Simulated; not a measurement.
# Cu4Sb2, HSE06: a self-consistent calculation at fixed positions

Program: an electronic-structure code (development build), plane waves with its own PAW datasets. The cell is strained, with displaced atoms. It was generated, and needn't be a real material.

## Input

Lengths are in Å, energies in eV and positions fractional. Keys for the starting density, mixing and convergence are left out.

```yaml
crystal:
  lattice:
    - [4.119924, -0.018167, 0.0906]
    - [-0.018167, 4.183195, -0.034026]
    - [0.138237, -0.051917, 6.137791]
  atoms:
    - { symbol: Cu, position: [0.97987, 0.993302, 0.007756] }
    - { symbol: Cu, position: [0.498709, 0.505548, 0.009451] }
    - { symbol: Cu, position: [0.003759, 0.484743, 0.264627] }
    - { symbol: Cu, position: [0.485222, 0.971215, 0.716402] }
    - { symbol: Sb, position: [0.985364, 0.468844, 0.707092] }
    - { symbol: Sb, position: [0.473256, 0.997454, 0.295859] }
kpoints:
  mp_grid: { grid: [3, 3, 2], shift: [0, 0, 0] }
magnetization:
  spin_polarized: false
scf:
  occupations: { method: fermi_dirac, width: 0.0116 }
hamiltonian:
  pseudopotentials: { kind: paw }
  xc: hse06
basis:
  ecutwfc: 420
```

## Result

The hybrid ran on the mesh above. Its free energy and density were then corrected to a 5×4×3 mesh, by adding the change that a PBE run showed between the two meshes.

- Free energy: -39474.1866 eV per cell, -6579.0311 eV per atom (its zero depends on the PAW datasets)
- Valence electrons: 106
- k-points at the start of the run: 10
- Spin: not polarised

Electrons near each atom are the smooth valence density's integral over a sphere (radii in Å: Cu 1.40, Sb 1.40). The spheres may overlap, only waves up to 11 Å⁻¹ are summed, and the values aren't ionic charges.

| Atom | Electrons |
|---|---|
| Cu 1 | 18.61 |
| Cu 2 | 18.60 |
| Cu 3 | 18.52 |
| Cu 4 | 18.45 |
| Sb 5 | 13.05 |
| Sb 6 | 13.13 |

Long-wave Fourier components of the smooth valence density, as its integral over the cell times exp(-iG·r), in electrons:

| h k l | d, Å | Re | Im |
|---|---|---|---|
| 0 0 1 | 6.133 | 22.9 | -2.17 |
| 0 1 0 | 4.183 | 0.02 | 0.67 |
| 1 0 0 | 4.117 | 0.04 | -0.81 |
| 1 0 1 | 3.490 | 0.52 | -9.09 |
| 0 1 -1 | 3.482 | 0.13 | -10.4 |
| 0 1 1 | 3.430 | -4.14 | 12.9 |
| 1 0 -1 | 3.350 | 3.13 | 14.0 |
| 0 0 2 | 3.066 | -13.8 | -6.29 |
| 1 -1 0 | 2.946 | -17.2 | 4.46 |
| 1 1 0 | 2.922 | -16.4 | -6.95 |
| 1 -1 1 | 2.702 | 34.8 | 0.10 |
| 1 1 1 | 2.659 | 39.1 | 3.19 |
| 1 1 -1 | 2.618 | 31.7 | 4.38 |
| 1 -1 -1 | 2.612 | 36.8 | 2.82 |

This state isn't known to be the ground state.
